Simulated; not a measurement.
# Zr4Ba3O9, PBE: a self-consistent calculation at fixed positions

Program: an electronic-structure code (development build), plane waves with its own PAW datasets. The cell is a known structure type with other elements put in, then strained and with its atoms displaced. It was generated, and needn't be a real material.

## Input

Lengths are in Å, energies in eV and positions fractional. Keys for the starting density, mixing and convergence are left out.

```yaml
crystal:
  lattice:
    - [2.934298, 5.133711, 0.005966]
    - [-2.948438, 5.141874, -0.00548]
    - [0.020376, -3.424811, 8.084128]
  atoms:
    - { symbol: Zr, position: [0.450446, 0.402939, 0.300722] }
    - { symbol: Ba, position: [0.996992, 0.979207, 0.983677] }
    - { symbol: Zr, position: [0.874573, 0.892542, 0.607488] }
    - { symbol: Ba, position: [0.185678, 0.170381, 0.524243] }
    - { symbol: Zr, position: [0.733472, 0.753507, 0.200378] }
    - { symbol: Zr, position: [0.316817, 0.315161, 0.951205] }
    - { symbol: Ba, position: [0.586467, 0.595856, 0.735249] }
    - { symbol: O, position: [0.144588, 0.035417, 0.790159] }
    - { symbol: O, position: [0.60314, 0.123464, 0.774325] }
    - { symbol: O, position: [0.01514, 0.582209, 0.742697] }
    - { symbol: O, position: [0.110334, 0.594541, 0.415113] }
    - { symbol: O, position: [0.727581, 0.098163, 0.411022] }
    - { symbol: O, position: [0.626337, 0.722403, 0.424662] }
    - { symbol: O, position: [0.061278, 0.46843, 0.110697] }
    - { symbol: O, position: [0.551697, 0.08165, 0.094824] }
    - { symbol: O, position: [0.476206, 0.602513, 0.131097] }
kpoints:
  mp_grid: { grid: [4, 4, 3], shift: [0.5, 0.5, 0.5] }
magnetization:
  spin_polarized: false
scf:
  occupations: { method: fermi_dirac }
  lower_state_search: "off"
hamiltonian:
  pseudopotentials: { kind: paw }
  xc: pbe
basis:
  ecutwfc: 420
```

## Result

- Free energy: -39710.1202 eV per cell, -2481.8825 eV per atom (its zero depends on the PAW datasets)
- Energy extrapolated to zero smearing: -39709.9955 eV per cell
- Valence electrons: 132
- k-points at the start of the run: 24
- Spin: not polarised

Electrons near each atom are the smooth valence density's integral over a sphere (radii in Å: Zr 1.40, Ba 1.40, O 0.95). The spheres may overlap, only waves up to 11 Å⁻¹ are summed, and the values aren't ionic charges.

| Atom | Electrons |
|---|---|
| Zr 1 | 10.41 |
| Ba 2 | 7.63 |
| Zr 3 | 10.42 |
| Ba 4 | 7.50 |
| Zr 5 | 10.49 |
| Zr 6 | 10.67 |
| Ba 7 | 7.47 |
| O 8 | 5.74 |
| O 9 | 5.71 |
| O 10 | 5.71 |
| O 11 | 5.68 |
| O 12 | 5.78 |
| O 13 | 5.67 |
| O 14 | 5.78 |
| O 15 | 5.89 |
| O 16 | 5.75 |

Long-wave Fourier components of the smooth valence density, as its integral over the cell times exp(-iG·r), in electrons:

| h k l | d, Å | Re | Im |
|---|---|---|---|
| 0 0 1 | 8.084 | 1.20 | -2.57 |
| 1 1 -1 | 5.026 | -7.39 | -3.97 |
| 0 1 0 | 4.998 | -0.94 | 2.48 |
| 1 0 0 | 4.994 | -4.63 | 4.87 |
| 1 1 0 | 4.731 | -12.8 | 23.3 |
| 0 1 -1 | 4.716 | -7.14 | -22.6 |
| 1 0 -1 | 4.695 | -10.3 | -24.8 |
| 0 0 2 | 4.042 | -3.77 | -2.52 |
| 1 1 -2 | 3.920 | 1.47 | -4.98 |
| 1 0 1 | 3.909 | -0.14 | 4.93 |
| 0 1 1 | 3.902 | 2.00 | 5.34 |
| 1 1 1 | 3.527 | 1.29 | 2.95 |
| 0 1 -2 | 3.524 | -0.84 | -7.33 |
| 1 0 -2 | 3.509 | 1.39 | -5.62 |

This state isn't known to be the ground state.
